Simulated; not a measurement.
# Cu2Te2, PBE +U: a self-consistent calculation at fixed positions

Program: an electronic-structure code (development build), plane waves with its own PAW datasets. The cell is a known structure type with other elements put in, at an estimated volume. It was generated, and needn't be a real material.

## Input

Lengths are in Å, energies in eV and positions fractional. Keys for the starting density, mixing and convergence are left out.

```yaml
crystal:
  lattice:
    - [5.7344256, 2.8672128, 2.8672128]
    - [2.8672128, 5.7344256, 2.8672128]
    - [2.8672128, 2.8672128, 5.7344256]
  atoms:
    - { symbol: Cu, position: [0.0, 0.0, 0.0], spin: 1.0 }
    - { symbol: Cu, position: [0.5, 0.5, 0.5], spin: 1.0 }
    - { symbol: Te, position: [0.25, 0.25, 0.25] }
    - { symbol: Te, position: [0.75, 0.75, 0.75] }
kpoints:
  mp_grid: { grid: [5, 5, 5], shift: [0.0, 0.0, 0.0] }
magnetization:
  spin_polarized: true
scf:
  occupations: { method: fermi_dirac, width: 0.0129 }
hamiltonian:
  pseudopotentials: { kind: paw }
  xc: pbe
  hubbard:
    projectors: all-electron-ortho-atomic
    sites: [{ species: Cu, l: d, u_eff: 4.68 }]
basis:
  ecutwfc: 420
```

## Result

- Free energy: -27209.0092 eV per cell, -6802.2523 eV per atom (its zero depends on the PAW datasets)
- Energy extrapolated to zero smearing: -27209.0081 eV per cell
- Valence electrons: 70
- k-points at the start of the run: 19
- Spin: collinear, with every site's spin moment under 0.01 μB

Electrons near each atom are the smooth valence density's integral over a sphere (radii in Å: Cu 1.40, Te 1.40). The spheres may overlap, only waves up to 11 Å⁻¹ are summed, and the values aren't ionic charges.

| Atom | Electrons |
|---|---|
| Cu 1 | 18.28 |
| Cu 2 | 18.28 |
| Te 3 | 13.90 |
| Te 4 | 13.90 |

Long-wave Fourier components of the smooth valence density, as the integral over the cell of the density times exp(-iG·r), in electrons:

| h k l | d, Å | Re | Im |
|---|---|---|---|
| 2 2 2 | 3.311 | 10.1 | 0.00 |
| 0 1 1 | 3.311 | 10.1 | 0.00 |
| 1 0 1 | 3.311 | 10.1 | 0.00 |
| 1 1 0 | 3.311 | 10.1 | 0.00 |
| 2 1 1 | 2.867 | 46.4 | 0.00 |
| 1 1 2 | 2.867 | 46.4 | 0.00 |
| 1 2 1 | 2.867 | 46.4 | 0.00 |
| 3 2 3 | 2.027 | 35.3 | 0.00 |
| 2 3 3 | 2.027 | 35.3 | 0.00 |
| 1 0 -1 | 2.027 | 35.3 | 0.00 |
| 1 -1 0 | 2.027 | 35.3 | 0.00 |
| 3 3 2 | 2.027 | 35.3 | 0.00 |
| 0 1 -1 | 2.027 | 35.3 | 0.00 |
| 3 2 1 | 1.729 | 10.5 | 0.00 |

This state isn't known to be the ground state.
